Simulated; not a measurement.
# Al4TbGe2Ni, r2SCAN: a self-consistent calculation at fixed positions

Program: an electronic-structure code (development build), plane waves with its own PAW datasets. The cell is a crystal's, with a point defect. It was generated, and needn't be a real material.

## Input

Lengths are in Å, energies in eV and positions fractional. Keys for the starting density, mixing and convergence are left out.

```yaml
crystal:
  lattice:
    - [0.022787, 4.089263, -0.05293]
    - [4.083687, 0.022787, -0.171172]
    - [2.453651, 2.17984, -10.008506]
  atoms:
    - { symbol: Al, position: [0.056492, 0.5582, 0.862351] }
    - { symbol: Al, position: [0.56393, 0.070272, 0.873471] }
    - { symbol: Al, position: [0.930001, 0.47544, 0.132167] }
    - { symbol: Al, position: [0.431688, 0.933278, 0.121799] }
    - { symbol: Tb, position: [0.833696, 0.795164, 0.370151] }
    - { symbol: Ge, position: [0.330663, 0.341578, 0.312496] }
    - { symbol: Ge, position: [0.653339, 0.637861, 0.682248] }
    - { symbol: Ni, position: [0.999408, 0.010681, 0.997924] }
kpoints:
  mp_grid: { grid: [5, 5, 2], shift: [0.0, 0.5, 0.0] }
magnetization:
  spin_polarized: true
scf:
  occupations: { method: fermi_dirac }
hamiltonian:
  pseudopotentials: { kind: paw }
  xc: r2scan
basis:
  ecutwfc: 500
```

## Result

- Free energy: -26572.3128 eV per cell, -3321.5391 eV per atom (its zero depends on the PAW datasets)
- Energy extrapolated to zero smearing: -26572.2650 eV per cell
- Valence electrons: 77
- k-points at the start of the run: 26
- Spin: collinear
- Total spin moment of the cell: about 5.9 μB

Electrons near each atom are the smooth valence density's integral over a sphere (radii in Å: Al 1.40, Tb 1.40, Ge 1.40, Ni 1.38). The spheres may overlap, only waves up to 11 Å⁻¹ are summed, and the values aren't ionic charges. The spin moments are the program's own, from other spheres that don't overlap.

| Atom | Electrons | Spin moment, μB |
|---|---|---|
| Al 1 | 2.18 | 0.00 |
| Al 2 | 2.26 | 0.00 |
| Al 3 | 2.33 | -0.01 |
| Al 4 | 2.33 | -0.01 |
| Tb 5 | 16.75 | 5.90 |
| Ge 6 | 13.15 | -0.03 |
| Ge 7 | 12.80 | -0.01 |
| Ni 8 | 18.29 | 0.00 |

Long-wave Fourier components of the smooth valence density, as its integral over the cell times exp(-iG·r), in electrons:

| h k l | d, Å | Re | Im |
|---|---|---|---|
| 0 0 1 | 9.869 | 1.68 | -12.8 |
| 0 0 2 | 4.934 | -1.55 | 15.0 |
| 0 1 1 | 4.056 | 11.6 | -13.5 |
| 1 0 1 | 4.023 | 6.60 | -13.8 |
| 1 0 0 | 3.984 | 10.6 | 11.4 |
| 0 1 0 | 3.926 | 5.86 | 11.4 |
| 0 1 2 | 3.598 | 23.9 | 4.29 |
| 1 0 2 | 3.512 | 23.6 | 7.86 |
| 1 0 -1 | 3.434 | 22.7 | -2.19 |
| 0 1 -1 | 3.343 | 23.0 | -5.70 |
| 0 0 3 | 3.290 | 41.0 | -6.24 |
| 0 1 3 | 2.959 | 17.8 | 5.25 |
| 1 1 1 | 2.899 | 41.8 | 1.92 |
| 1 0 3 | 2.876 | 19.7 | 3.89 |

This state isn't known to be the ground state. An open f shell has many self-consistent states, and a run often ends in a higher one.
